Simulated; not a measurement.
# B, a composed functional: a self-consistent calculation at fixed positions

Program: an electronic-structure code (development build), plane waves with its own PAW datasets. The system is an isolated atom, molecule or cluster in a periodic box.

## Input

Lengths are in Å, energies in eV and positions fractional. Keys for the starting density, mixing and convergence are left out.

```yaml
crystal:
  lattice:
    - [8.267094, 0.0, 0.0]
    - [0.0, 8.267094, 0.0]
    - [0.0, 0.0, 8.267094]
  atoms:
    - { symbol: B, position: [0.5, 0.5, 0.5], spin: 1.0 }
kpoints:
  mp_grid: { grid: [1, 1, 1], shift: [0.0, 0.0, 0.0] }
magnetization:
  spin_polarized: true
scf:
  occupations: { method: fermi_dirac }
hamiltonian:
  pseudopotentials: { kind: paw }
  xc: { exchange: r2scan, correlation: pbesol }
basis:
  ecutwfc: 500
```

## Result

- Free energy: -150.9859 eV per cell, -150.9859 eV per atom (its zero depends on the PAW datasets)
- Energy extrapolated to zero smearing: -150.9853 eV per cell
- Valence electrons: 3
- k-points at the start of the run: 1 (the crystal's symmetry wasn't imposed)
- Spin: collinear
- Total spin moment of the cell: about 1.0 μB

Electrons near each atom are the smooth valence density's integral over a sphere (radii in Å: B 1.15). The spheres may overlap, only waves up to 11 Å⁻¹ are summed, and the values aren't ionic charges. The spin moments are the program's own, from other spheres that don't overlap.

| Atom | Electrons | Spin moment, μB |
|---|---|---|
| B 1 | 1.89 | 1.00 |

Long-wave Fourier components of the smooth valence density, as its integral over the cell times exp(-iG·r), in electrons:

| h k l | d, Å | Re | Im |
|---|---|---|---|
| 0 0 1 | 8.267 | -2.63 | 0.00 |
| 0 1 0 | 8.267 | -2.62 | 0.00 |
| 1 0 0 | 8.267 | -2.62 | 0.00 |
| 0 1 1 | 5.846 | 2.40 | 0.00 |
| 0 1 -1 | 5.846 | 2.21 | 0.00 |
| 1 0 1 | 5.846 | 2.40 | 0.00 |
| 1 0 -1 | 5.846 | 2.20 | 0.00 |
| 1 1 0 | 5.846 | 2.19 | 0.00 |
| 1 -1 0 | 5.846 | 2.40 | 0.00 |
| 1 1 1 | 4.773 | -2.10 | 0.00 |
| 1 1 -1 | 4.773 | -1.77 | 0.00 |
| 1 -1 1 | 4.773 | -2.12 | 0.00 |
| 1 -1 -1 | 4.773 | -2.11 | 0.00 |
| 0 0 2 | 4.133 | 1.80 | 0.00 |

This state isn't known to be the ground state.
